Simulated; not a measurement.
# Al2Au4Hg, r2SCAN: a self-consistent calculation at fixed positions

Program: an electronic-structure code (development build), plane waves with its own PAW datasets. The cell is a known structure type with other elements put in, at an estimated volume. It was generated, and needn't be a real material.

## Input

Lengths are in Å, energies in eV and positions fractional. Keys for the starting density, mixing and convergence are left out.

```yaml
crystal:
  lattice:
    - [0.0, 5.264038, 0.0]
    - [5.264038, 0.0, 0.0]
    - [2.632019, 2.632019, -5.308753]
  atoms:
    - { symbol: Al, position: [0.75, 0.25, 0.5] }
    - { symbol: Au, position: [0.375, 0.375, 0.75] }
    - { symbol: Au, position: [0.625, 0.125, 0.25] }
    - { symbol: Au, position: [0.875, 0.875, 0.75] }
    - { symbol: Au, position: [0.125, 0.625, 0.25] }
    - { symbol: Hg, position: [0.0, 0.0, 0.0] }
    - { symbol: Al, position: [0.5, 0.5, 0.0] }
kpoints:
  mp_grid: { grid: [4, 4, 4], shift: [0.0, 0.0, 0.5] }
magnetization:
  spin_polarized: false
scf:
  occupations: { method: cold, width: 0.1842 }
  lower_state_search: "off"
hamiltonian:
  pseudopotentials: { kind: paw }
  xc: r2scan
basis:
  ecutwfc: 500
```

## Result

- Free energy: -67555.7211 eV per cell, -9650.8173 eV per atom (its zero depends on the PAW datasets)
- Energy extrapolated to zero smearing: -67555.7236 eV per cell
- Valence electrons: 102
- k-points at the start of the run: 12
- Spin: not polarised

Electrons near each atom are the smooth valence density's integral over a sphere (radii in Å: Al 1.40, Au 1.40, Hg 1.40). The spheres may overlap, only waves up to 11 Å⁻¹ are summed, and the values aren't ionic charges.

| Atom | Electrons |
|---|---|
| Al 1 | 2.98 |
| Au 2 | 18.28 |
| Au 3 | 18.28 |
| Au 4 | 18.28 |
| Au 5 | 18.28 |
| Hg 6 | 19.67 |
| Al 7 | 2.98 |

Long-wave Fourier components of the smooth valence density, as its integral over the cell times exp(-iG·r), in electrons:

| h k l | d, Å | Re | Im |
|---|---|---|---|
| 0 0 1 | 5.309 | 16.9 | 0.00 |
| 0 1 0 | 4.716 | 14.7 | -1.59 |
| 0 1 1 | 4.716 | 14.7 | 1.59 |
| 1 0 0 | 4.716 | 14.7 | 1.59 |
| 1 0 1 | 4.716 | 14.7 | -1.59 |
| 1 1 1 | 3.722 | 14.5 | 0.00 |
| 1 -1 0 | 3.722 | 14.5 | 0.00 |
| 1 1 0 | 3.048 | 13.7 | 47.5 |
| 1 1 2 | 3.048 | 13.7 | -47.5 |
| 1 -1 1 | 3.048 | 13.7 | 47.5 |
| 1 -1 -1 | 3.048 | 13.7 | -47.5 |
| 0 1 2 | 2.937 | 11.9 | -0.31 |
| 0 1 -1 | 2.937 | 11.9 | 0.31 |
| 1 0 2 | 2.937 | 11.9 | 0.31 |

This state isn't known to be the ground state.
